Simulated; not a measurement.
# Rb2Cl6Pb, PBE: a self-consistent calculation at fixed positions

Program: an electronic-structure code (development build), plane waves with its own PAW datasets. The cell is strained, with displaced atoms. It was generated, and needn't be a real material.

## Input

Lengths are in Å, energies in eV and positions fractional. Keys for the starting density, mixing and convergence are left out.

```yaml
crystal:
  lattice:
    - [-0.001405, 5.030277, 5.037135]
    - [5.053556, -0.004777, 5.040507]
    - [5.052786, 5.032879, -0.004007]
  atoms:
    - { symbol: Rb, position: [0.261269, 0.24147, 0.245574] }
    - { symbol: Rb, position: [0.762084, 0.765441, 0.7251] }
    - { symbol: Cl, position: [0.762013, 0.24773, 0.22135] }
    - { symbol: Cl, position: [0.270137, 0.76168, 0.223274] }
    - { symbol: Cl, position: [0.24594, 0.784702, 0.774234] }
    - { symbol: Cl, position: [0.753371, 0.233434, 0.768364] }
    - { symbol: Cl, position: [0.289129, 0.215047, 0.764414] }
    - { symbol: Cl, position: [0.776573, 0.754584, 0.233265] }
    - { symbol: Pb, position: [0.03185, 0.958053, 0.030193] }
kpoints:
  mp_grid: { grid: [3, 3, 3], shift: [0.0, 0.0, 0.0] }
magnetization:
  spin_polarized: false
scf:
  occupations: { method: tetrahedron }
  lower_state_search: "off"
hamiltonian:
  pseudopotentials: { kind: paw }
  xc: pbe
basis:
  ecutwfc: 420
```

## Result

- Free energy: -24927.4134 eV per cell, -2769.7126 eV per atom (its zero depends on the PAW datasets)
- Valence electrons: 74
- k-points at the start of the run: 14
- Spin: not polarised

Electrons near each atom are the smooth valence density's integral over a sphere (radii in Å: Rb 1.40, Cl 1.28, Pb 1.40). The spheres may overlap, only waves up to 11 Å⁻¹ are summed, and the values aren't ionic charges.

| Atom | Electrons |
|---|---|
| Rb 1 | 7.44 |
| Rb 2 | 7.44 |
| Cl 3 | 6.23 |
| Cl 4 | 6.40 |
| Cl 5 | 6.39 |
| Cl 6 | 6.20 |
| Cl 7 | 6.22 |
| Cl 8 | 6.30 |
| Pb 9 | 12.50 |

Long-wave Fourier components of the smooth valence density, as the integral over the cell of the density times exp(-iG·r), in electrons:

| h k l | d, Å | Re | Im |
|---|---|---|---|
| 0 1 0 | 5.826 | 15.9 | 2.65 |
| 0 0 1 | 5.825 | 15.0 | -1.93 |
| 1 0 0 | 5.821 | 10.7 | -2.01 |
| 1 1 1 | 5.819 | 13.6 | -1.69 |
| 0 1 1 | 5.054 | 9.26 | 2.40 |
| 1 1 0 | 5.041 | 8.65 | 1.12 |
| 1 0 1 | 5.034 | 7.60 | -6.10 |
| 1 0 -1 | 3.569 | 10.0 | -0.41 |
| 1 2 1 | 3.569 | 10.6 | 2.61 |
| 1 -1 0 | 3.567 | 8.69 | -6.82 |
| 1 1 2 | 3.566 | 10.3 | -1.78 |
| 0 1 -1 | 3.565 | 9.36 | 1.03 |
| 2 1 1 | 3.559 | 9.61 | -1.12 |
| 0 2 1 | 3.046 | 4.91 | 3.28 |

This state isn't known to be the ground state.
